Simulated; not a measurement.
# Tm2Co2MgC, PBE: a self-consistent calculation at fixed positions

Program: an electronic-structure code (development build), plane waves with its own PAW datasets. The cell is a known structure type with other elements put in, then strained and with its atoms displaced. It was generated, and needn't be a real material.

## Input

Lengths are in Å, energies in eV and positions fractional. Keys for the starting density, mixing and convergence are left out.

```yaml
crystal:
  lattice:
    - [-2.065542, 3.006898, 4.401148]
    - [4.066981, -0.059549, 0.011248]
    - [1.977347, 2.949758, -4.402813]
  atoms:
    - { symbol: Tm, position: [0.1522, 0.669097, 0.819224] }
    - { symbol: Tm, position: [0.846507, 0.275129, 0.187083] }
    - { symbol: Co, position: [0.267921, 0.9719, 0.309317] }
    - { symbol: Co, position: [0.7107, 0.000587, 0.729563] }
    - { symbol: Mg, position: [0.498216, 0.432183, 0.508673] }
    - { symbol: C, position: [0.019757, 0.989431, 0.014794] }
kpoints:
  mp_grid: { grid: [4, 5, 4], shift: [0.5, 0.5, 0.5] }
magnetization:
  spin_polarized: false
scf:
  occupations: { method: fermi_dirac }
  lower_state_search: "off"
hamiltonian:
  pseudopotentials: { kind: paw }
  xc: pbe
basis:
  ecutwfc: 420
```

## Result

- Free energy: -38249.2356 eV per cell, -6374.8726 eV per atom (its zero depends on the PAW datasets)
- Energy extrapolated to zero smearing: -38248.8250 eV per cell
- Valence electrons: 94
- k-points at the start of the run: 40
- Spin: not polarised

Electrons near each atom are the smooth valence density's integral over a sphere (radii in Å: Tm 1.40, Co 1.39, Mg 1.40, C 1.06). The spheres may overlap, only waves up to 11 Å⁻¹ are summed, and the values aren't ionic charges.

| Atom | Electrons |
|---|---|
| Tm 1 | 20.91 |
| Tm 2 | 20.92 |
| Co 3 | 17.46 |
| Co 4 | 17.16 |
| Mg 5 | 9.52 |
| C 6 | 4.24 |

Long-wave Fourier components of the smooth valence density, as its integral over the cell times exp(-iG·r), in electrons:

| h k l | d, Å | Re | Im |
|---|---|---|---|
| 0 0 1 | 4.935 | 3.01 | 0.78 |
| 1 0 0 | 4.933 | 11.7 | -0.79 |
| 1 0 -1 | 4.408 | 20.9 | 5.53 |
| 0 1 0 | 3.700 | 12.0 | -2.71 |
| 1 -1 -1 | 3.684 | 1.03 | 8.77 |
| 1 -1 0 | 3.405 | -29.7 | 2.10 |
| 0 1 1 | 3.312 | -27.5 | -2.34 |
| 1 0 1 | 2.977 | 17.3 | -0.06 |
| 0 1 -1 | 2.701 | 21.6 | 6.05 |
| 2 -1 -1 | 2.688 | 11.5 | -4.69 |
| 1 1 0 | 2.653 | 23.0 | 5.48 |
| 1 -1 -2 | 2.643 | 16.1 | -4.92 |
| 1 0 -2 | 2.635 | -40.5 | -4.21 |
| 2 0 -1 | 2.635 | -36.1 | -2.27 |

This state isn't known to be the ground state.
